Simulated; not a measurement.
# ONd, a composed functional: a self-consistent calculation at fixed positions

Program: an electronic-structure code (development build), plane waves with its own PAW datasets. The cell is a known structure type with other elements put in, at an estimated volume. It was generated, and needn't be a real material.

## Input

Lengths are in Å, energies in eV and positions fractional. Keys for the starting density, mixing and convergence are left out.

```yaml
crystal:
  lattice:
    - [0.0, 2.50655502, 2.50655502]
    - [2.50655502, 0.0, 2.50655502]
    - [2.50655502, 2.50655502, 0.0]
  atoms:
    - { symbol: O, position: [0.5, 0.5, 0.5] }
    - { symbol: Nd, position: [0.0, 0.0, 0.0] }
kpoints:
  mp_grid: { grid: [6, 6, 6], shift: [0.0, 0.0, 0.0] }
magnetization:
  spin_polarized: false
scf:
  occupations: { method: methfessel_paxton, width: 0.0117 }
  lower_state_search: "off"
hamiltonian:
  pseudopotentials: { kind: paw }
  xc: { exchange: rpw86, correlation: pbe }
basis:
  ecutwfc: 420
```

## Result

- Free energy: -7965.4972 eV per cell, -3982.7486 eV per atom (its zero depends on the PAW datasets)
- Energy extrapolated to zero smearing: -7965.4971 eV per cell
- Valence electrons: 20
- k-points at the start of the run: 16
- Spin: not polarised

Electrons near each atom are the smooth valence density's integral over a sphere (radii in Å: O 0.95, Nd 1.40). The spheres may overlap, only waves up to 11 Å⁻¹ are summed, and the values aren't ionic charges.

| Atom | Electrons |
|---|---|
| O 1 | 5.66 |
| Nd 2 | 11.67 |

Long-wave Fourier components of the smooth valence density, as its integral over the cell times exp(-iG·r), in electrons:

| h k l | d, Å | Re | Im |
|---|---|---|---|
| 0 0 1 | 2.894 | 1.89 | 0.00 |
| 0 1 0 | 2.894 | 1.89 | 0.00 |
| 1 0 0 | 2.894 | 1.89 | 0.00 |
| 1 1 1 | 2.894 | 1.89 | 0.00 |
| 0 1 1 | 2.507 | 8.98 | 0.00 |
| 1 0 1 | 2.507 | 8.98 | 0.00 |
| 1 1 0 | 2.507 | 8.98 | 0.00 |
| 0 1 -1 | 1.772 | 4.67 | 0.00 |
| 1 0 -1 | 1.772 | 4.67 | 0.00 |
| 1 1 2 | 1.772 | 4.67 | 0.00 |
| 1 2 1 | 1.772 | 4.67 | 0.00 |
| 1 -1 0 | 1.772 | 4.67 | 0.00 |
| 2 1 1 | 1.772 | 4.67 | 0.00 |
| 0 1 2 | 1.512 | -0.74 | 0.00 |

A later search on this cell and these settings reached a state 1.6 meV per atom lower, so the state above isn't the ground state.
